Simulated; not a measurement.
# Fe2Yb4S8, PBE: a self-consistent calculation at fixed positions

Program: an electronic-structure code (development build), plane waves with its own PAW datasets. The cell is strained, with displaced atoms. It was generated, and needn't be a real material.

## Input

Lengths are in Å, energies in eV and positions fractional. Keys for the starting density, mixing and convergence are left out.

```yaml
crystal:
  lattice:
    - [-0.014183, 5.433159, 5.411758]
    - [5.409416, 0.012547, 5.385028]
    - [5.37655, 5.373562, 0.045413]
  atoms:
    - { symbol: Fe, position: [0.002867, 0.996605, 0.999488] }
    - { symbol: Fe, position: [0.258536, 0.240006, 0.246845] }
    - { symbol: Yb, position: [0.626541, 0.623657, 0.629324] }
    - { symbol: Yb, position: [0.10841, 0.629396, 0.632932] }
    - { symbol: Yb, position: [0.616548, 0.631179, 0.127993] }
    - { symbol: Yb, position: [0.618583, 0.138248, 0.61638] }
    - { symbol: S, position: [0.384802, 0.37087, 0.37001] }
    - { symbol: S, position: [0.373713, 0.879175, 0.862456] }
    - { symbol: S, position: [0.38322, 0.381107, 0.852182] }
    - { symbol: S, position: [0.867928, 0.382708, 0.879103] }
    - { symbol: S, position: [0.86007, 0.385795, 0.366632] }
    - { symbol: S, position: [0.878125, 0.861274, 0.881721] }
    - { symbol: S, position: [0.377177, 0.858507, 0.390018] }
    - { symbol: S, position: [0.878865, 0.879335, 0.381855] }
kpoints:
  mp_grid: { grid: [3, 3, 3], shift: [0.5, 0.5, 0.5] }
magnetization:
  spin_polarized: false
scf:
  occupations: { method: fermi_dirac }
  lower_state_search: "off"
hamiltonian:
  pseudopotentials: { kind: paw }
  xc: pbe
basis:
  ecutwfc: 420
```

## Result

- Free energy: -71371.9699 eV per cell, -5097.9978 eV per atom (its zero depends on the PAW datasets)
- Energy extrapolated to zero smearing: -71371.4901 eV per cell
- Valence electrons: 176
- k-points at the start of the run: 14
- Spin: not polarised

Electrons near each atom are the smooth valence density's integral over a sphere (radii in Å: Fe 1.40, Yb 1.40, S 1.32). The spheres may overlap, only waves up to 11 Å⁻¹ are summed, and the values aren't ionic charges.

| Atom | Electrons |
|---|---|
| Fe 1 | 15.38 |
| Fe 2 | 15.24 |
| Yb 3 | 22.14 |
| Yb 4 | 22.15 |
| Yb 5 | 22.15 |
| Yb 6 | 22.15 |
| S 7 | 5.39 |
| S 8 | 5.39 |
| S 9 | 5.42 |
| S 10 | 5.40 |
| S 11 | 5.39 |
| S 12 | 5.39 |
| S 13 | 5.41 |
| S 14 | 5.41 |

Long-wave Fourier components of the smooth valence density, as its integral over the cell times exp(-iG·r), in electrons:

| h k l | d, Å | Re | Im |
|---|---|---|---|
| 1 0 0 | 6.263 | -17.1 | 16.7 |
| 1 1 1 | 6.242 | -16.1 | -17.4 |
| 0 1 0 | 6.222 | -16.3 | 16.7 |
| 0 0 1 | 6.172 | -16.1 | 16.5 |
| 0 1 1 | 5.400 | -0.96 | -0.76 |
| 1 0 1 | 5.397 | 1.46 | 0.39 |
| 1 1 0 | 5.375 | 0.56 | -0.18 |
| 2 1 1 | 3.834 | 25.5 | -1.47 |
| 1 -1 0 | 3.834 | 25.5 | -6.79 |
| 1 2 1 | 3.816 | 25.3 | 1.62 |
| 1 0 -1 | 3.803 | 25.5 | -4.27 |
| 1 1 2 | 3.800 | 25.2 | 3.16 |
| 0 1 -1 | 3.783 | 25.4 | 4.35 |
| 2 0 1 | 3.272 | 34.6 | 37.2 |

This state isn't known to be the ground state.
